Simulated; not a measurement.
# TlO4Pr2, r2SCAN +U: a self-consistent calculation at fixed positions

Program: an electronic-structure code (development build), plane waves with its own PAW datasets. The cell is a known structure type with other elements put in, then strained and with its atoms displaced. It was generated, and needn't be a real material.

## Input

Lengths are in Å, energies in eV and positions fractional. Keys for the starting density, mixing and convergence are left out.

```yaml
crystal:
  lattice:
    - [-0.012333, 4.137382, 0.003779]
    - [4.11089, -0.012333, 0.001075]
    - [2.047621, 2.056698, -6.349589]
  atoms:
    - { symbol: Tl, position: [0.005013, 0.039334, 0.963174] }
    - { symbol: O, position: [0.560107, 0.98958, 0.003805] }
    - { symbol: O, position: [0.907622, 0.443191, 0.986342] }
    - { symbol: O, position: [0.705514, 0.258999, 0.525623] }
    - { symbol: O, position: [0.194652, 0.748522, 0.483359] }
    - { symbol: Pr, position: [0.331229, 0.285337, 0.305233] }
    - { symbol: Pr, position: [0.650478, 0.641304, 0.703704] }
kpoints:
  mp_grid: { grid: [5, 5, 3], shift: [0.0, 0.0, 0.0] }
magnetization:
  spin_polarized: false
scf:
  occupations: { method: gaussian, width: 0.1919 }
hamiltonian:
  pseudopotentials: { kind: paw }
  xc: r2scan
  hubbard: { projectors: atomic, sites: [{ species: Pr, l: f, u_eff: 6.99 }] }
basis:
  ecutwfc: 500
```

## Result

- Free energy: -27627.5159 eV per cell, -3946.7880 eV per atom (its zero depends on the PAW datasets)
- Energy extrapolated to zero smearing: -27627.5053 eV per cell
- Valence electrons: 63
- k-points at the start of the run: 38
- Spin: not polarised

Electrons near each atom are the smooth valence density's integral over a sphere (radii in Å: Tl 1.40, O 0.95, Pr 1.40). The spheres may overlap, only waves up to 11 Å⁻¹ are summed, and the values aren't ionic charges.

| Atom | Electrons |
|---|---|
| Tl 1 | 12.58 |
| O 2 | 5.85 |
| O 3 | 5.90 |
| O 4 | 5.71 |
| O 5 | 5.75 |
| Pr 6 | 10.35 |
| Pr 7 | 10.42 |

Eigenvalues of the Hubbard occupation matrices (for one spin):

- Pr 6 4f: 0.01 0.01 0.01 0.01 0.02 0.03 1.00
- Pr 7 4f: 0.01 0.01 0.01 0.01 0.02 0.03 1.00

Long-wave Fourier components of the smooth valence density, as its integral over the cell times exp(-iG·r), in electrons:

| h k l | d, Å | Re | Im |
|---|---|---|---|
| 0 0 1 | 6.352 | 4.21 | 3.45 |
| 1 0 0 | 3.936 | 0.35 | 3.99 |
| 1 0 1 | 3.932 | -3.43 | 6.10 |
| 0 1 0 | 3.912 | 1.98 | -4.98 |
| 0 1 1 | 3.911 | 0.31 | -4.26 |
| 0 0 2 | 3.176 | 15.4 | 3.93 |
| 1 0 -1 | 2.962 | 17.7 | 3.04 |
| 1 0 2 | 2.957 | 18.3 | 8.50 |
| 0 1 -1 | 2.950 | 15.7 | -1.15 |
| 0 1 2 | 2.949 | 14.1 | 1.23 |
| 1 -1 0 | 2.925 | 0.15 | -2.75 |
| 1 1 1 | 2.907 | 1.61 | -2.31 |
| 1 -1 -1 | 2.658 | 3.96 | 4.07 |
| 1 -1 1 | 2.656 | 1.86 | 6.41 |

This state isn't known to be the ground state.
